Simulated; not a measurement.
# Zr2O8Si2, a composed functional: a self-consistent calculation at fixed positions

Program: an electronic-structure code (development build), plane waves with its own PAW datasets. The cell is a known structure type with other elements put in, at an estimated volume. It was generated, and needn't be a real material.

## Input

Lengths are in Å, energies in eV and positions fractional. Keys for the starting density, mixing and convergence are left out.

```yaml
crystal:
  lattice:
    - [0.0, 4.871714, 0.0]
    - [4.871714, 0.0, 0.0]
    - [2.435857, 2.435857, -5.281194]
  atoms:
    - { symbol: Zr, position: [0.5, 0.5, 0.0] }
    - { symbol: Zr, position: [0.25, 0.75, 0.5] }
    - { symbol: O, position: [0.2548, 0.3486, 0.8356] }
    - { symbol: O, position: [0.0986, 0.1596, 0.3356] }
    - { symbol: O, position: [0.9096, 0.8158, 0.8356] }
    - { symbol: O, position: [0.5658, 0.5048, 0.3356] }
    - { symbol: O, position: [0.4952, 0.9014, 0.6644] }
    - { symbol: O, position: [0.6514, 0.0904, 0.1644] }
    - { symbol: O, position: [0.8404, 0.4342, 0.6644] }
    - { symbol: O, position: [0.1842, 0.7452, 0.1644] }
    - { symbol: Si, position: [0.0, 0.0, 0.0] }
    - { symbol: Si, position: [0.75, 0.25, 0.5] }
kpoints:
  mp_grid: { grid: [4, 4, 4], shift: [0.0, 0.0, 0.0] }
magnetization:
  spin_polarized: false
scf:
  occupations: { method: cold, width: 0.047 }
  lower_state_search: "off"
hamiltonian:
  pseudopotentials: { kind: paw }
  xc: { exchange: { rpbe: 0.73, slater: 0.27 }, correlation: lyp }
basis:
  ecutwfc: 420
```

## Result

- Free energy: -14076.8511 eV per cell, -1173.0709 eV per atom (its zero depends on the PAW datasets)
- Energy extrapolated to zero smearing: -14076.8511 eV per cell
- Valence electrons: 80
- k-points at the start of the run: 14
- Spin: not polarised

Electrons near each atom are the smooth valence density's integral over a sphere (radii in Å: Zr 1.40, O 0.95, Si 1.40). The spheres may overlap, only waves up to 11 Å⁻¹ are summed, and the values aren't ionic charges.

| Atom | Electrons |
|---|---|
| Zr 1 | 10.15 |
| Zr 2 | 10.15 |
| O 3 | 5.80 |
| O 4 | 5.80 |
| O 5 | 5.80 |
| O 6 | 5.80 |
| O 7 | 5.80 |
| O 8 | 5.80 |
| O 9 | 5.80 |
| O 10 | 5.80 |
| Si 11 | 5.06 |
| Si 12 | 5.06 |

Long-wave Fourier components of the smooth valence density, as its integral over the cell times exp(-iG·r), in electrons:

| h k l | d, Å | Re | Im |
|---|---|---|---|
| 0 1 0 | 4.424 | -5.81 | 5.81 |
| 0 1 1 | 4.424 | -5.81 | -5.81 |
| 1 0 0 | 4.424 | -5.81 | -5.81 |
| 1 0 1 | 4.424 | -5.81 | 5.81 |
| 1 1 0 | 2.885 | 11.7 | 0.00 |
| 1 1 2 | 2.885 | 11.7 | 0.00 |
| 1 -1 1 | 2.885 | 11.7 | 0.00 |
| 1 -1 -1 | 2.885 | 11.7 | 0.00 |
| 0 1 2 | 2.854 | 0.30 | -0.30 |
| 0 1 -1 | 2.854 | 0.30 | 0.30 |
| 1 0 2 | 2.854 | 0.30 | 0.30 |
| 1 0 -1 | 2.854 | 0.30 | -0.30 |
| 0 0 2 | 2.641 | -4.42 | 0.00 |
| 0 2 1 | 2.436 | -14.1 | 0.00 |

This state isn't known to be the ground state.
